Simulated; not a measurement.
# ZnSc, r2SCAN: a self-consistent calculation at fixed positions

Program: an electronic-structure code (development build), plane waves with its own PAW datasets. The cell matches entry 1527719 of the Crystallography Open Database, at 1.042 times its volume per atom.

## Input

Lengths are in Å, energies in eV and positions fractional. Keys for the starting density, mixing and convergence are left out.

```yaml
crystal:
  lattice:
    - [3.396162, 0.0, 0.0]
    - [0.0, 3.396162, 0.0]
    - [0.0, 0.0, 3.396162]
  atoms:
    - { symbol: Zn, position: [0.5, 0.5, 0.5] }
    - { symbol: Sc, position: [0.0, 0.0, 0.0] }
kpoints:
  mp_grid: { grid: [5, 5, 5], shift: [0.0, 0.0, 0.0] }
magnetization:
  spin_polarized: false
scf:
  occupations: { method: fermi_dirac, width: 0.1148 }
  lower_state_search: "off"
hamiltonian:
  pseudopotentials: { kind: paw }
  xc: r2scan
basis:
  ecutwfc: 500
```

## Result

- Free energy: -5467.0876 eV per cell, -2733.5438 eV per atom (its zero depends on the PAW datasets)
- Energy extrapolated to zero smearing: -5467.0460 eV per cell
- Valence electrons: 23
- k-points at the start of the run: 10
- Spin: not polarised

Electrons near each atom are the smooth valence density's integral over a sphere (radii in Å: Zn 1.40, Sc 1.40). The spheres may overlap, only waves up to 11 Å⁻¹ are summed, and the values aren't ionic charges.

| Atom | Electrons |
|---|---|
| Zn 1 | 11.33 |
| Sc 2 | 9.34 |

Long-wave Fourier components of the smooth valence density, as its integral over the cell times exp(-iG·r), in electrons:

| h k l | d, Å | Re | Im |
|---|---|---|---|
| 0 0 1 | 3.396 | -2.14 | 0.00 |
| 0 1 0 | 3.396 | -2.14 | 0.00 |
| 1 0 0 | 3.396 | -2.14 | 0.00 |
| 0 1 1 | 2.401 | 12.4 | 0.00 |
| 0 1 -1 | 2.401 | 12.4 | 0.00 |
| 1 0 1 | 2.401 | 12.4 | 0.00 |
| 1 0 -1 | 2.401 | 12.4 | 0.00 |
| 1 1 0 | 2.401 | 12.4 | 0.00 |
| 1 -1 0 | 2.401 | 12.4 | 0.00 |
| 1 1 1 | 1.961 | -2.19 | 0.00 |
| 1 1 -1 | 1.961 | -2.19 | 0.00 |
| 1 -1 1 | 1.961 | -2.19 | 0.00 |
| 1 -1 -1 | 1.961 | -2.19 | 0.00 |
| 0 0 2 | 1.698 | 8.68 | 0.00 |

This state isn't known to be the ground state.
